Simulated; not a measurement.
# Cl4Bi2Ag2S2, a composed functional: a self-consistent calculation at fixed positions

Program: an electronic-structure code (development build), plane waves with its own PAW datasets. The cell is strained, with displaced atoms. It was generated, and needn't be a real material.

## Input

Lengths are in Å, energies in eV and positions fractional. Keys for the starting density, mixing and convergence are left out.

```yaml
crystal:
  lattice:
    - [3.969839, 0.055065, -0.040811]
    - [1.889848, -6.673786, 0.057062]
    - [0.090687, 0.099705, -8.725564]
  atoms:
    - { symbol: Cl, position: [0.34418, 0.316443, 0.43353] }
    - { symbol: Cl, position: [0.64596, 0.68517, 0.936919] }
    - { symbol: Cl, position: [0.667078, 0.688468, 0.557203] }
    - { symbol: Cl, position: [0.350559, 0.306705, 0.062934] }
    - { symbol: Bi, position: [0.273214, 0.417569, 0.747554] }
    - { symbol: Bi, position: [0.712221, 0.582026, 0.25191] }
    - { symbol: Ag, position: [0.001592, 0.000136, 0.494089] }
    - { symbol: Ag, position: [0.002472, 0.992892, 0.999235] }
    - { symbol: S, position: [0.931345, 0.162082, 0.754323] }
    - { symbol: S, position: [0.081582, 0.852828, 0.251458] }
kpoints:
  mp_grid: { grid: [3, 2, 1], shift: [0, 0, 0] }
magnetization:
  spin_polarized: false
scf:
  occupations: { method: fermi_dirac }
hamiltonian:
  pseudopotentials: { kind: paw }
  xc: { exchange: pbesol, correlation: pbesol, exx: { coeff: 0.225 } }
basis:
  ecutwfc: 420
```

## Result

The hybrid ran on the mesh above. Its free energy and density were then corrected to a 5×3×2 mesh, by adding the change that a PBEsol run showed between the two meshes.

- Free energy: -45698.0545 eV per cell, -4569.8054 eV per atom (its zero depends on the PAW datasets)
- Valence electrons: 108
- k-points at the start of the run: 4
- Spin: not polarised

Electrons near each atom are the smooth valence density's integral over a sphere (radii in Å: Cl 1.28, Bi 1.40, Ag 1.40, S 1.32). The spheres may overlap, only waves up to 11 Å⁻¹ are summed, and the values aren't ionic charges.

| Atom | Electrons |
|---|---|
| Cl 1 | 6.19 |
| Cl 2 | 6.19 |
| Cl 3 | 6.20 |
| Cl 4 | 6.18 |
| Bi 5 | 12.57 |
| Bi 6 | 12.53 |
| Ag 7 | 18.08 |
| Ag 8 | 18.04 |
| S 9 | 5.41 |
| S 10 | 5.43 |

Long-wave Fourier components of the smooth valence density, as its integral over the cell times exp(-iG·r), in electrons:

| h k l | d, Å | Re | Im |
|---|---|---|---|
| 0 0 1 | 8.723 | -0.28 | -0.94 |
| 0 1 0 | 6.698 | 8.92 | 0.42 |
| 0 1 -1 | 5.371 | -10.7 | 1.16 |
| 0 1 1 | 5.255 | 11.6 | -0.48 |
| 0 0 2 | 4.361 | 16.1 | 1.95 |
| 1 0 0 | 3.834 | 21.6 | -0.71 |
| 1 1 0 | 3.776 | 19.3 | -0.49 |
| 0 1 -2 | 3.693 | 36.5 | 0.12 |
| 0 1 2 | 3.618 | 35.5 | 2.12 |
| 1 0 1 | 3.544 | 8.90 | 0.39 |
| 1 1 1 | 3.482 | -7.85 | -1.24 |
| 1 0 -1 | 3.477 | -9.71 | -0.91 |
| 1 1 -1 | 3.449 | 8.94 | 1.57 |
| 0 2 0 | 3.349 | 22.3 | 1.31 |

This state isn't known to be the ground state.
